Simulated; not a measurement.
# As8F24, a composed functional: a self-consistent calculation at fixed positions

Program: an electronic-structure code (development build), plane waves with its own PAW datasets. The cell is a slab in vacuum. It was generated, and needn't be a real material.

## Input

Lengths are in Å, energies in eV and positions fractional. Keys for the starting density, mixing and convergence are left out.

```yaml
crystal:
  lattice:
    - [5.248378, 0.0, 0.0]
    - [0.442527, 7.587542, 0.0]
    - [0.0, 0.0, 17.54349]
  atoms:
    - { symbol: As, position: [0.740899, 0.37467, 0.168263] }
    - { symbol: As, position: [0.783595, 0.889778, 0.390445] }
    - { symbol: As, position: [0.263729, 0.165017, 0.058859] }
    - { symbol: As, position: [0.295372, 0.63596, 0.284796] }
    - { symbol: As, position: [0.278732, 0.607332, 0.06374] }
    - { symbol: As, position: [0.26664, 0.126987, 0.275757] }
    - { symbol: As, position: [0.825597, 0.893466, 0.186348] }
    - { symbol: As, position: [0.806606, 0.372408, 0.385176] }
    - { symbol: F, position: [0.291551, 0.914836, 0.172591] }
    - { symbol: F, position: [0.27735, 0.350835, 0.412637] }
    - { symbol: F, position: [0.727579, 0.592968, 0.068504] }
    - { symbol: F, position: [0.760922, 0.161633, 0.283426] }
    - { symbol: F, position: [0.776125, 0.125528, 0.057223] }
    - { symbol: F, position: [0.791168, 0.659047, 0.275998] }
    - { symbol: F, position: [0.294061, 0.379806, 0.177661] }
    - { symbol: F, position: [0.345993, 0.870048, 0.391577] }
    - { symbol: F, position: [0.01362, 0.89268, 0.054702] }
    - { symbol: F, position: [0.046518, 0.393121, 0.286947] }
    - { symbol: F, position: [0.485154, 0.391769, 0.064222] }
    - { symbol: F, position: [0.585643, 0.941145, 0.282696] }
    - { symbol: F, position: [0.533262, 0.125996, 0.175529] }
    - { symbol: F, position: [0.591954, 0.659168, 0.406714] }
    - { symbol: F, position: [0.032426, 0.395382, 0.048518] }
    - { symbol: F, position: [0.978638, 0.848609, 0.263293] }
    - { symbol: F, position: [0.552645, 0.600742, 0.162226] }
    - { symbol: F, position: [0.588176, 0.128469, 0.39586] }
    - { symbol: F, position: [0.053649, 0.658499, 0.182245] }
    - { symbol: F, position: [0.039819, 0.140677, 0.41534] }
    - { symbol: F, position: [0.516903, 0.906429, 0.053201] }
    - { symbol: F, position: [0.527092, 0.392149, 0.288234] }
    - { symbol: F, position: [0.087149, 0.120552, 0.163602] }
    - { symbol: F, position: [0.053686, 0.596403, 0.378288] }
kpoints:
  mp_grid: { grid: [4, 3, 1], shift: [0.0, 0.5, 0.0] }
magnetization:
  spin_polarized: false
scf:
  occupations: { method: gaussian, width: 0.0567 }
  lower_state_search: "off"
hamiltonian:
  pseudopotentials: { kind: paw }
  xc: { exchange: slater, correlation: pbe }
basis:
  ecutwfc: 420
```

## Result

- Free energy: -56691.3381 eV per cell, -1771.6043 eV per atom (its zero depends on the PAW datasets)
- Energy extrapolated to zero smearing: -56691.3381 eV per cell
- Valence electrons: 288
- k-points at the start of the run: 7
- Spin: not polarised

Electrons near each atom are the smooth valence density's integral over a sphere (radii in Å: As 1.40, F 0.96). The spheres may overlap, only waves up to 11 Å⁻¹ are summed, and the values aren't ionic charges.

| Atom | Electrons |
|---|---|
| As 1 | 13.50 |
| As 2 | 13.47 |
| As 3 | 13.42 |
| As 4 | 13.37 |
| As 5 | 13.52 |
| As 6 | 13.31 |
| As 7 | 14.80 |
| As 8 | 13.40 |
| F 9 | 6.63 |
| F 10 | 6.55 |
| F 11 | 6.61 |
| F 12 | 6.64 |
| F 13 | 6.53 |
| F 14 | 6.66 |
| F 15 | 6.63 |
| F 16 | 6.56 |
| F 17 | 6.53 |
| F 18 | 6.61 |
| F 19 | 6.70 |
| F 20 | 6.68 |
| F 21 | 6.62 |
| F 22 | 6.59 |
| F 23 | 6.62 |
| F 24 | 6.94 |
| F 25 | 6.67 |
| F 26 | 6.61 |
| F 27 | 6.64 |
| F 28 | 6.56 |
| F 29 | 6.52 |
| F 30 | 6.61 |
| F 31 | 6.66 |
| F 32 | 6.61 |

Long-wave Fourier components of the smooth valence density, as its integral over the cell times exp(-iG·r), in electrons:

| h k l | d, Å | Re | Im |
|---|---|---|---|
| 0 0 1 | 17.544 | 29.3 | -202 |
| 0 0 2 | 8.772 | -35.6 | -10.9 |
| 0 1 0 | 7.588 | -0.08 | -8.99 |
| 0 1 1 | 6.964 | -6.47 | -4.23 |
| 0 1 -1 | 6.964 | -0.26 | -2.27 |
| 0 0 3 | 5.848 | 24.8 | -53.6 |
| 0 1 2 | 5.739 | -6.48 | -5.00 |
| 0 1 -2 | 5.739 | -0.96 | -9.01 |
| 1 0 0 | 5.239 | -1.00 | 2.51 |
| 1 0 1 | 5.020 | 1.44 | -17.5 |
| 1 0 -1 | 5.020 | -9.54 | -17.7 |
| 0 1 3 | 4.632 | -13.9 | 6.56 |
| 0 1 -3 | 4.632 | 4.58 | -6.31 |
| 1 0 2 | 4.498 | -16.1 | -2.18 |

This state isn't known to be the ground state.
